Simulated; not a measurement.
# KRu4O8, r2SCAN: a self-consistent calculation at fixed positions

Program: an electronic-structure code (development build), plane waves with its own PAW datasets. The cell is strained, with displaced atoms. It was generated, and needn't be a real material.

## Input

Lengths are in Å, energies in eV and positions fractional. Keys for the starting density, mixing and convergence are left out.

```yaml
crystal:
  lattice:
    - [-0.041656, 0.032345, 3.149391]
    - [4.827257, -4.675984, 1.458104]
    - [5.110981, 4.918052, -1.589366]
  atoms:
    - { symbol: K, position: [0.490737, 0.000291, 0.0021] }
    - { symbol: Ru, position: [0.170328, 0.182052, 0.522009] }
    - { symbol: Ru, position: [0.353289, 0.487929, 0.169997] }
    - { symbol: Ru, position: [0.833863, 0.820909, 0.492593] }
    - { symbol: Ru, position: [0.643199, 0.515814, 0.819059] }
    - { symbol: O, position: [0.189782, 0.950772, 0.348574] }
    - { symbol: O, position: [0.150331, 0.653784, 0.948068] }
    - { symbol: O, position: [0.8199, 0.044137, 0.658864] }
    - { symbol: O, position: [0.860705, 0.350383, 0.049444] }
    - { symbol: O, position: [0.168321, 0.375758, 0.694014] }
    - { symbol: O, position: [0.547932, 0.295563, 0.390921] }
    - { symbol: O, position: [0.829441, 0.601644, 0.301957] }
    - { symbol: O, position: [0.426923, 0.71446, 0.612946] }
kpoints:
  mp_grid: { grid: [6, 3, 3], shift: [0.5, 0.0, 0.5] }
magnetization:
  spin_polarized: false
scf:
  occupations: { method: fermi_dirac }
  lower_state_search: "off"
hamiltonian:
  pseudopotentials: { kind: paw }
  xc: r2scan
basis:
  ecutwfc: 500
```

## Result

- Free energy: -29648.4524 eV per cell, -2280.6502 eV per atom (its zero depends on the PAW datasets)
- Energy extrapolated to zero smearing: -29648.3479 eV per cell
- Valence electrons: 121
- k-points at the start of the run: 27
- Spin: not polarised

Electrons near each atom are the smooth valence density's integral over a sphere (radii in Å: K 1.40, Ru 1.40, O 0.95). The spheres may overlap, only waves up to 11 Å⁻¹ are summed, and the values aren't ionic charges.

| Atom | Electrons |
|---|---|
| K 1 | 7.84 |
| Ru 2 | 15.96 |
| Ru 3 | 15.84 |
| Ru 4 | 15.87 |
| Ru 5 | 15.67 |
| O 6 | 5.73 |
| O 7 | 5.77 |
| O 8 | 5.76 |
| O 9 | 5.77 |
| O 10 | 5.79 |
| O 11 | 5.75 |
| O 12 | 5.73 |
| O 13 | 5.82 |

Long-wave Fourier components of the smooth valence density, as its integral over the cell times exp(-iG·r), in electrons:

| h k l | d, Å | Re | Im |
|---|---|---|---|
| 0 0 1 | 7.085 | -15.9 | 1.92 |
| 0 1 0 | 6.741 | -15.7 | -0.05 |
| 0 1 1 | 4.963 | -22.6 | 1.09 |
| 0 1 -1 | 4.808 | -22.1 | -0.60 |
| 0 0 2 | 3.543 | 12.4 | -2.87 |
| 0 2 0 | 3.370 | 10.6 | 0.81 |
| 0 1 2 | 3.178 | 15.9 | -0.25 |
| 0 1 -2 | 3.096 | 28.7 | 0.42 |
| 0 2 1 | 3.082 | 30.4 | -2.84 |
| 1 0 -1 | 3.025 | -4.49 | -0.63 |
| 1 0 0 | 3.011 | -2.25 | -1.42 |
| 0 2 -1 | 3.007 | 18.5 | 0.57 |
| 1 1 0 | 2.978 | -0.39 | -0.64 |
| 1 1 -1 | 2.973 | -0.43 | -0.24 |

This state isn't known to be the ground state.
